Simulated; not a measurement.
# CeCuGa3, PBE: a self-consistent calculation at fixed positions

Program: an electronic-structure code (development build), plane waves with its own PAW datasets. The cell is a known structure type with other elements put in, at an estimated volume. It was generated, and needn't be a real material.

## Input

Lengths are in Å, energies in eV and positions fractional. Keys for the starting density, mixing and convergence are left out.

```yaml
crystal:
  lattice:
    - [0.0, 4.121503, 0.0]
    - [4.121503, 0.0, 0.0]
    - [2.060752, 2.060752, -5.249618]
  atoms:
    - { symbol: Ce, position: [0.1483, 0.1483, 0.7034] }
    - { symbol: Cu, position: [0.52047, 0.52047, 0.95906] }
    - { symbol: Ga, position: [0.89813, 0.39813, 0.20374] }
    - { symbol: Ga, position: [0.39813, 0.89813, 0.20374] }
    - { symbol: Ga, position: [0.74362, 0.74362, 0.51276] }
kpoints:
  mp_grid: { grid: [5, 5, 4], shift: [0.0, 0.0, 0.5] }
magnetization:
  spin_polarized: false
scf:
  occupations: { method: cold, width: 0.2133 }
  lower_state_search: "off"
hamiltonian:
  pseudopotentials: { kind: paw }
  xc: pbe
basis:
  ecutwfc: 420
```

## Result

- Free energy: -24552.1732 eV per cell, -4910.4346 eV per atom (its zero depends on the PAW datasets)
- Energy extrapolated to zero smearing: -24552.1461 eV per cell
- Valence electrons: 70
- k-points at the start of the run: 30
- Spin: not polarised

Electrons near each atom are the smooth valence density's integral over a sphere (radii in Å: Ce 1.40, Cu 1.40, Ga 1.40). The spheres may overlap, only waves up to 11 Å⁻¹ are summed, and the values aren't ionic charges.

| Atom | Electrons |
|---|---|
| Ce 1 | 9.43 |
| Cu 2 | 18.87 |
| Ga 3 | 12.21 |
| Ga 4 | 12.21 |
| Ga 5 | 12.37 |

Long-wave Fourier components of the smooth valence density, as its integral over the cell times exp(-iG·r), in electrons:

| h k l | d, Å | Re | Im |
|---|---|---|---|
| 0 0 1 | 5.250 | 9.44 | -8.22 |
| 0 1 0 | 3.837 | -12.5 | 7.13 |
| 0 1 1 | 3.837 | -12.5 | -7.13 |
| 1 0 0 | 3.837 | -12.5 | 7.13 |
| 1 0 1 | 3.837 | -12.5 | -7.13 |
| 1 1 1 | 2.914 | 9.61 | 0.00 |
| 1 -1 0 | 2.914 | 9.62 | 0.00 |
| 0 1 2 | 2.668 | -15.1 | 4.49 |
| 0 1 -1 | 2.668 | -15.1 | -4.49 |
| 1 0 2 | 2.668 | -15.1 | 4.49 |
| 1 0 -1 | 2.668 | -15.1 | -4.49 |
| 0 0 2 | 2.625 | 3.28 | -5.79 |
| 1 1 0 | 2.548 | -0.95 | -22.9 |
| 1 1 2 | 2.548 | -0.95 | 22.9 |

This state isn't known to be the ground state.
